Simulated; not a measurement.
# Tl2Gd4, HSE06: a self-consistent calculation at fixed positions

Program: an electronic-structure code (development build), plane waves with its own PAW datasets. The cell is strained, with displaced atoms. It was generated, and needn't be a real material.

## Input

Lengths are in Å, energies in eV and positions fractional. Keys for the starting density, mixing and convergence are left out.

```yaml
crystal:
  lattice:
    - [2.526847, 4.666051, -0.047044]
    - [-2.641176, 4.732058, -0.050584]
    - [0.004415, -0.070314, 7.04055]
  atoms:
    - { symbol: Tl, position: [0.394006, 0.230478, 0.286565] }
    - { symbol: Tl, position: [0.635941, 0.661964, 0.761031] }
    - { symbol: Gd, position: [0.312725, 0.396739, 0.750281], spin: 7.0 }
    - { symbol: Gd, position: [0.690573, 0.63987, 0.289069], spin: 7.0 }
    - { symbol: Gd, position: [0.076594, 0.97554, 0.039204], spin: 7.0 }
    - { symbol: Gd, position: [0.996627, 0.004477, 0.498528], spin: 7.0 }
kpoints:
  mp_grid: { grid: [2, 2, 2], shift: [0, 0, 0] }
magnetization:
  spin_polarized: true
scf:
  occupations: { method: fermi_dirac }
hamiltonian:
  pseudopotentials: { kind: paw }
  xc: hse06
basis:
  ecutwfc: 420
```

## Result

The hybrid ran on the mesh above. Its free energy and density were then corrected to a 4×4×3 mesh, by adding the change that a PBE run showed between the two meshes.

- Free energy: -60235.5863 eV per cell, -10039.2644 eV per atom (its zero depends on the PAW datasets)
- Valence electrons: 98
- k-points at the start of the run: 8
- Spin: collinear
- Total spin moment of the cell: about 30.4 μB

Electrons near each atom are the smooth valence density's integral over a sphere (radii in Å: Tl 1.40, Gd 1.40). The spheres may overlap, only waves up to 11 Å⁻¹ are summed, and the values aren't ionic charges. The spin moments are the program's own, from other spheres that don't overlap.

| Atom | Electrons | Spin moment, μB |
|---|---|---|
| Tl 1 | 11.56 | -0.03 |
| Tl 2 | 11.52 | -0.05 |
| Gd 3 | 15.70 | 7.13 |
| Gd 4 | 15.78 | 7.19 |
| Gd 5 | 15.67 | 7.34 |
| Gd 6 | 15.74 | 7.43 |

Long-wave Fourier components of the smooth valence density, as its integral over the cell times exp(-iG·r), in electrons:

| h k l | d, Å | Re | Im |
|---|---|---|---|
| 0 0 1 | 7.039 | -6.19 | -3.32 |
| 1 1 0 | 4.697 | 6.82 | -5.76 |
| 0 1 0 | 4.576 | 3.61 | 2.66 |
| 1 0 0 | 4.480 | 1.47 | -4.55 |
| 1 1 -1 | 3.945 | 11.0 | -6.44 |
| 1 1 1 | 3.871 | -7.61 | 0.09 |
| 0 1 -1 | 3.855 | -0.49 | 13.4 |
| 0 1 1 | 3.818 | 2.14 | -8.57 |
| 1 0 -1 | 3.795 | -8.92 | -4.76 |
| 1 0 1 | 3.765 | 9.80 | -9.10 |
| 0 0 2 | 3.520 | -15.5 | 5.02 |
| 1 1 -2 | 2.845 | 29.4 | 6.04 |
| 0 1 -2 | 2.804 | 34.8 | 7.96 |
| 1 1 2 | 2.790 | 31.6 | -11.3 |

This state isn't known to be the ground state.
